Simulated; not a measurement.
# Br5TeK2, a composed functional: a self-consistent calculation at fixed positions

Program: an electronic-structure code (development build), plane waves with its own PAW datasets. The cell is a crystal's, with a point defect. It was generated, and needn't be a real material.

## Input

Lengths are in Å, energies in eV and positions fractional. Keys for the starting density, mixing and convergence are left out.

```yaml
crystal:
  lattice:
    - [-0.021447, 5.317684, 5.169343]
    - [5.235573, -0.023201, 5.171098]
    - [5.235445, 5.319311, -0.023073]
  atoms:
    - { symbol: Br, position: [0.741782, 0.25101, 0.243451] }
    - { symbol: Br, position: [0.23569, 0.781912, 0.247649] }
    - { symbol: Br, position: [0.242318, 0.752225, 0.763875] }
    - { symbol: Br, position: [0.752107, 0.247386, 0.74313] }
    - { symbol: Br, position: [0.24805, 0.249569, 0.751707] }
    - { symbol: Te, position: [0.999333, 0.991258, 0.998559] }
    - { symbol: K, position: [0.246702, 0.254111, 0.246581] }
    - { symbol: K, position: [0.759623, 0.73882, 0.742789] }
kpoints:
  mp_grid: { grid: [3, 3, 3], shift: [0.0, 0.5, 0.0] }
magnetization:
  spin_polarized: false
scf:
  occupations: { method: fermi_dirac }
  lower_state_search: "off"
hamiltonian:
  pseudopotentials: { kind: paw }
  xc: { exchange: r2scan, correlation: pbe }
total_charge: -1
basis:
  ecutwfc: 500
```

## Result

- Free energy: -24045.1488 eV per cell, -3005.6436 eV per atom (its zero depends on the PAW datasets)
- Energy extrapolated to zero smearing: -24045.1448 eV per cell
- Valence electrons: 70
- k-points at the start of the run: 14
- Spin: not polarised

Electrons near each atom are the smooth valence density's integral over a sphere (radii in Å: Br 1.40, Te 1.40, K 1.40). The spheres may overlap, only waves up to 11 Å⁻¹ are summed, and the values aren't ionic charges.

| Atom | Electrons |
|---|---|
| Br 1 | 6.18 |
| Br 2 | 6.18 |
| Br 3 | 6.23 |
| Br 4 | 6.16 |
| Br 5 | 6.26 |
| Te 6 | 14.16 |
| K 7 | 7.79 |
| K 8 | 7.79 |

Long-wave Fourier components of the smooth valence density, as its integral over the cell times exp(-iG·r), in electrons:

| h k l | d, Å | Re | Im |
|---|---|---|---|
| 0 0 1 | 6.074 | 14.1 | 5.85 |
| 0 1 0 | 6.073 | 14.1 | -5.26 |
| 1 0 0 | 6.071 | 14.9 | -5.63 |
| 1 1 1 | 6.038 | 13.8 | -4.84 |
| 1 0 1 | 5.330 | 4.57 | -0.43 |
| 0 1 1 | 5.246 | 4.48 | -0.31 |
| 1 1 0 | 5.182 | 14.6 | 0.67 |
| 1 -1 0 | 3.747 | 11.0 | -2.55 |
| 1 1 2 | 3.731 | 10.9 | 1.68 |
| 0 1 -1 | 3.724 | 18.5 | 1.53 |
| 2 1 1 | 3.707 | 18.4 | 1.49 |
| 1 0 -1 | 3.694 | 18.4 | -1.12 |
| 1 2 1 | 3.679 | 18.1 | 1.18 |
| 1 -1 1 | 3.208 | 9.32 | 2.56 |

This state isn't known to be the ground state.
